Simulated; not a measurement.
# Te6I6Bi6, r2SCAN: a self-consistent calculation at fixed positions

Program: an electronic-structure code (development build), plane waves with its own PAW datasets. The cell is a slab in vacuum. It was generated, and needn't be a real material.

## Input

Lengths are in Å, energies in eV and positions fractional. Keys for the starting density, mixing and convergence are left out.

```yaml
crystal:
  lattice:
    - [6.848723, 0.0, 0.0]
    - [-0.020777, -4.495263, 0.0]
    - [0.0, 0.0, 38.25657328]
  atoms:
    - { symbol: Te, position: [0.422934, 0.903484, 0.28814908] }
    - { symbol: Te, position: [0.424125, 0.444855, 0.38860545] }
    - { symbol: Te, position: [0.432782, 0.910957, 0.48578861] }
    - { symbol: Te, position: [0.438684, 0.436156, 0.58479944] }
    - { symbol: Te, position: [0.456718, 0.942703, 0.67933429] }
    - { symbol: Te, position: [0.461697, 0.4045, 0.77781596] }
    - { symbol: I, position: [0.725291, 0.429068, 0.25656424] }
    - { symbol: I, position: [0.731273, 0.911299, 0.35321055] }
    - { symbol: I, position: [0.730573, 0.393652, 0.45192047] }
    - { symbol: I, position: [0.730049, 0.915442, 0.54546541] }
    - { symbol: I, position: [0.762058, 0.429421, 0.64992502] }
    - { symbol: I, position: [0.739841, 0.929579, 0.7501369] }
    - { symbol: Bi, position: [0.992073, 0.912004, 0.22218404] }
    - { symbol: Bi, position: [0.01997, 0.438916, 0.3199126] }
    - { symbol: Bi, position: [0.009474, 0.907511, 0.4211161] }
    - { symbol: Bi, position: [0.014015, 0.402983, 0.5199551] }
    - { symbol: Bi, position: [0.032063, 0.962645, 0.61855559] }
    - { symbol: Bi, position: [0.031015, 0.411195, 0.71424192] }
kpoints:
  mp_grid: { grid: [3, 4, 1], shift: [0.5, 0.0, 0.0] }
magnetization:
  spin_polarized: false
scf:
  occupations: { method: fermi_dirac }
  lower_state_search: "off"
hamiltonian:
  pseudopotentials: { kind: paw }
  xc: r2scan
efield:
  axis: 3
  dipole_correction: true
basis:
  ecutwfc: 500
```

## Result

- Free energy: -161594.0209 eV per cell, -8977.4456 eV per atom (its zero depends on the PAW datasets)
- Energy extrapolated to zero smearing: -161593.7684 eV per cell
- Valence electrons: 288
- k-points at the start of the run: 7
- Spin: not polarised

Electrons near each atom are the smooth valence density's integral over a sphere (radii in Å: Te 1.40, I 1.40, Bi 1.40). The spheres may overlap, only waves up to 11 Å⁻¹ are summed, and the values aren't ionic charges.

| Atom | Electrons |
|---|---|
| Te 1 | 13.92 |
| Te 2 | 13.93 |
| Te 3 | 13.95 |
| Te 4 | 13.94 |
| Te 5 | 13.91 |
| Te 6 | 13.91 |
| I 7 | 14.98 |
| I 8 | 14.98 |
| I 9 | 14.99 |
| I 10 | 14.99 |
| I 11 | 15.01 |
| I 12 | 14.94 |
| Bi 13 | 12.65 |
| Bi 14 | 12.56 |
| Bi 15 | 12.59 |
| Bi 16 | 12.59 |
| Bi 17 | 12.60 |
| Bi 18 | 12.59 |

Long-wave Fourier components of the smooth valence density, as its integral over the cell times exp(-iG·r), in electrons:

| h k l | d, Å | Re | Im |
|---|---|---|---|
| 0 0 1 | 38.257 | -149 | 2.19 |
| 0 0 2 | 19.128 | -41.1 | 0.98 |
| 0 0 3 | 12.752 | 32.7 | -1.83 |
| 0 0 4 | 9.564 | 36.0 | -1.02 |
| 0 0 5 | 7.651 | -6.92 | -1.91 |
| 1 0 0 | 6.849 | -10.0 | 50.0 |
| 1 0 1 | 6.742 | 6.61 | -38.9 |
| 1 0 -1 | 6.742 | 3.90 | -8.41 |
| 1 0 2 | 6.448 | 1.05 | -21.6 |
| 1 0 -2 | 6.448 | 0.19 | 0.47 |
| 0 0 6 | 6.376 | -21.6 | 5.87 |
| 1 0 3 | 6.034 | 1.48 | 15.1 |
| 1 0 -3 | 6.034 | 0.58 | -9.70 |
| 1 0 4 | 5.568 | -6.39 | 32.6 |

This state isn't known to be the ground state.
